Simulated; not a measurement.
# BiSc, r2SCAN: a self-consistent calculation at fixed positions

Program: an electronic-structure code (development build), plane waves with its own PAW datasets. The cell is a known structure type with other elements put in, then strained and with its atoms displaced. It was generated, and needn't be a real material.

## Input

Lengths are in Å, energies in eV and positions fractional. Keys for the starting density, mixing and convergence are left out.

```yaml
crystal:
  lattice:
    - [3.798714, 0.004198, 0.013871]
    - [0.004198, 3.882982, 0.023434]
    - [0.013871, 0.023434, 3.851692]
  atoms:
    - { symbol: Bi, position: [0.504704, 0.548409, 0.47242] }
    - { symbol: Sc, position: [0.034063, 0.989713, 0.028816] }
kpoints:
  mp_grid: { grid: [5, 5, 5], shift: [0.0, 0.0, 0.5] }
magnetization:
  spin_polarized: false
scf:
  occupations: { method: gaussian, width: 0.0968 }
  lower_state_search: "off"
hamiltonian:
  pseudopotentials: { kind: paw }
  xc: r2scan
basis:
  ecutwfc: 500
```

## Result

- Free energy: -14552.4265 eV per cell, -7276.2132 eV per atom (its zero depends on the PAW datasets)
- Energy extrapolated to zero smearing: -14552.4206 eV per cell
- Valence electrons: 26
- k-points at the start of the run: 63
- Spin: not polarised

Electrons near each atom are the smooth valence density's integral over a sphere (radii in Å: Bi 1.40, Sc 1.40). The spheres may overlap, only waves up to 11 Å⁻¹ are summed, and the values aren't ionic charges.

| Atom | Electrons |
|---|---|
| Bi 1 | 12.96 |
| Sc 2 | 9.30 |

Long-wave Fourier components of the smooth valence density, as the integral over the cell of the density times exp(-iG·r), in electrons:

| h k l | d, Å | Re | Im |
|---|---|---|---|
| 0 1 0 | 3.883 | -2.08 | 3.55 |
| 0 0 1 | 3.851 | -2.50 | -3.12 |
| 1 0 0 | 3.799 | -2.66 | -1.31 |
| 0 1 1 | 2.751 | 12.9 | -1.60 |
| 1 1 0 | 2.718 | 12.3 | -3.14 |
| 0 1 -1 | 2.718 | 11.8 | -1.79 |
| 1 0 1 | 2.714 | 12.2 | -1.23 |
| 1 -1 0 | 2.712 | 12.2 | 0.30 |
| 1 0 -1 | 2.695 | 12.5 | -1.58 |
| 1 1 1 | 2.235 | -0.71 | -0.69 |
| 1 -1 -1 | 2.221 | -0.49 | -0.97 |
| 1 -1 1 | 2.214 | -0.40 | -4.27 |
| 1 1 -1 | 2.207 | 0.18 | 2.61 |
| 0 2 0 | 1.941 | 7.21 | -1.77 |

This state isn't known to be the ground state.
